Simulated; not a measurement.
# Ga4Rh4, PBE: a self-consistent calculation at fixed positions

Program: an electronic-structure code (development build), plane waves with its own PAW datasets. The cell is a crystal's, with a point defect. It was generated, and needn't be a real material.

## Input

Lengths are in Å, energies in eV and positions fractional. Keys for the starting density, mixing and convergence are left out.

```yaml
crystal:
  lattice:
    - [3.038594, -0.02069, -3.025823]
    - [0.02314, 6.094247, 0.06452]
    - [3.01777, 0.04383, 3.004999]
  atoms:
    - { symbol: Ga, position: [0.992302, 0.999179, 0.007647] }
    - { symbol: Ga, position: [0.005874, 0.501769, 0.994044] }
    - { symbol: Ga, position: [0.488777, 0.001917, 0.495088] }
    - { symbol: Rh, position: [0.502733, 0.498466, 0.495305] }
    - { symbol: Rh, position: [0.991603, 0.24608, 0.506984] }
    - { symbol: Rh, position: [0.002326, 0.753698, 0.514099] }
    - { symbol: Rh, position: [0.501819, 0.254898, 0.99401] }
    - { symbol: Ga, position: [0.498633, 0.737834, 0.00059] }
kpoints:
  mp_grid: { grid: [4, 3, 4], shift: [0.0, 0.0, 0.5] }
magnetization:
  spin_polarized: false
scf:
  occupations: { method: fermi_dirac }
  lower_state_search: "off"
hamiltonian:
  pseudopotentials: { kind: paw }
  xc: pbe
basis:
  ecutwfc: 420
```

## Result

- Free energy: -40745.8277 eV per cell, -5093.2285 eV per atom (its zero depends on the PAW datasets)
- Energy extrapolated to zero smearing: -40745.7255 eV per cell
- Valence electrons: 120
- k-points at the start of the run: 24
- Spin: not polarised

Electrons near each atom are the smooth valence density's integral over a sphere (radii in Å: Ga 1.40, Rh 1.40). The spheres may overlap, only waves up to 11 Å⁻¹ are summed, and the values aren't ionic charges.

| Atom | Electrons |
|---|---|
| Ga 1 | 12.31 |
| Ga 2 | 12.36 |
| Ga 3 | 12.31 |
| Rh 4 | 16.51 |
| Rh 5 | 16.46 |
| Rh 6 | 16.50 |
| Rh 7 | 16.49 |
| Ga 8 | 12.34 |

Long-wave Fourier components of the smooth valence density, as the integral over the cell of the density times exp(-iG·r), in electrons:

| h k l | d, Å | Re | Im |
|---|---|---|---|
| 0 1 0 | 6.093 | -4.04 | -3.52 |
| 1 0 0 | 4.288 | -0.01 | 0.18 |
| 0 0 1 | 4.258 | -5.56 | 1.41 |
| 0 1 1 | 3.524 | 0.47 | -2.63 |
| 1 -1 0 | 3.523 | 2.95 | -2.73 |
| 1 1 0 | 3.491 | 4.98 | 2.61 |
| 0 1 -1 | 3.457 | 0.55 | -1.07 |
| 0 2 0 | 3.046 | -3.34 | -0.94 |
| 1 0 1 | 3.028 | -3.36 | 1.79 |
| 1 0 -1 | 3.015 | -3.34 | -1.38 |
| 1 -1 -1 | 2.725 | -1.18 | 1.05 |
| 1 1 1 | 2.720 | -2.15 | 2.02 |
| 1 -1 1 | 2.703 | 0.50 | -0.45 |
| 1 1 -1 | 2.679 | -0.37 | 3.31 |

This state isn't known to be the ground state.
